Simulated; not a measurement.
# Br3I3Rb2Pd, PBE: a self-consistent calculation at fixed positions

Program: an electronic-structure code (development build), plane waves with its own PAW datasets. The cell is a crystal's, with a point defect. It was generated, and needn't be a real material.

## Input

Lengths are in Å, energies in eV and positions fractional. Keys for the starting density, mixing and convergence are left out.

```yaml
crystal:
  lattice:
    - [-4.209525, 4.199553, 4.522707]
    - [4.212135, -4.198745, 4.524386]
    - [4.221069, 4.210289, -4.521954]
  atoms:
    - { symbol: Br, position: [0.215297, 0.205668, 0.400185] }
    - { symbol: Br, position: [0.200104, 0.797531, 0.00157] }
    - { symbol: Br, position: [0.802175, 0.798639, 0.600461] }
    - { symbol: I, position: [0.803868, 0.201388, 0.00178] }
    - { symbol: Rb, position: [0.269918, 0.76112, 0.507989] }
    - { symbol: Rb, position: [0.760351, 0.251758, 0.496893] }
    - { symbol: I, position: [0.374711, 0.350488, 0.010494] }
    - { symbol: I, position: [0.666488, 0.649997, 0.987046] }
    - { symbol: Pd, position: [0.010398, 0.00627, 0.009327] }
kpoints:
  mp_grid: { grid: [3, 3, 3], shift: [0.5, 0.0, 0.5] }
magnetization:
  spin_polarized: false
scf:
  occupations: { method: fermi_dirac }
  lower_state_search: "off"
hamiltonian:
  pseudopotentials: { kind: paw }
  xc: pbe
basis:
  ecutwfc: 420
```

## Result

- Free energy: -44403.0779 eV per cell, -4933.6753 eV per atom (its zero depends on the PAW datasets)
- Energy extrapolated to zero smearing: -44403.0761 eV per cell
- Valence electrons: 108
- k-points at the start of the run: 14
- Spin: not polarised

Electrons near each atom are the smooth valence density's integral over a sphere (radii in Å: Br 1.40, I 1.40, Rb 1.40, Pd 1.40). The spheres may overlap, only waves up to 11 Å⁻¹ are summed, and the values aren't ionic charges.

| Atom | Electrons |
|---|---|
| Br 1 | 6.18 |
| Br 2 | 6.16 |
| Br 3 | 6.11 |
| I 4 | 15.24 |
| Rb 5 | 7.43 |
| Rb 6 | 7.43 |
| I 7 | 15.03 |
| I 8 | 15.02 |
| Pd 9 | 17.63 |

Long-wave Fourier components of the smooth valence density, as its integral over the cell times exp(-iG·r), in electrons:

| h k l | d, Å | Re | Im |
|---|---|---|---|
| 0 1 0 | 6.171 | 8.48 | -9.28 |
| 1 0 -1 | 6.167 | 10.5 | 10.5 |
| 1 0 0 | 6.160 | 7.51 | 9.64 |
| 0 1 -1 | 6.159 | 10.5 | -8.16 |
| 0 0 1 | 5.963 | 42.1 | -0.69 |
| 1 -1 0 | 5.947 | 25.7 | 1.73 |
| 1 1 -1 | 4.524 | 20.7 | 1.29 |
| 1 -1 -1 | 4.217 | 29.5 | 1.81 |
| 1 -1 1 | 4.205 | 29.3 | 0.56 |
| 1 1 0 | 3.605 | 25.5 | -1.78 |
| 1 1 -2 | 3.603 | 23.0 | 0.92 |
| 0 2 -1 | 3.601 | 9.36 | -5.72 |
| 2 0 -1 | 3.600 | 10.9 | 3.47 |
| 0 1 1 | 3.483 | -3.91 | -8.62 |

This state isn't known to be the ground state.
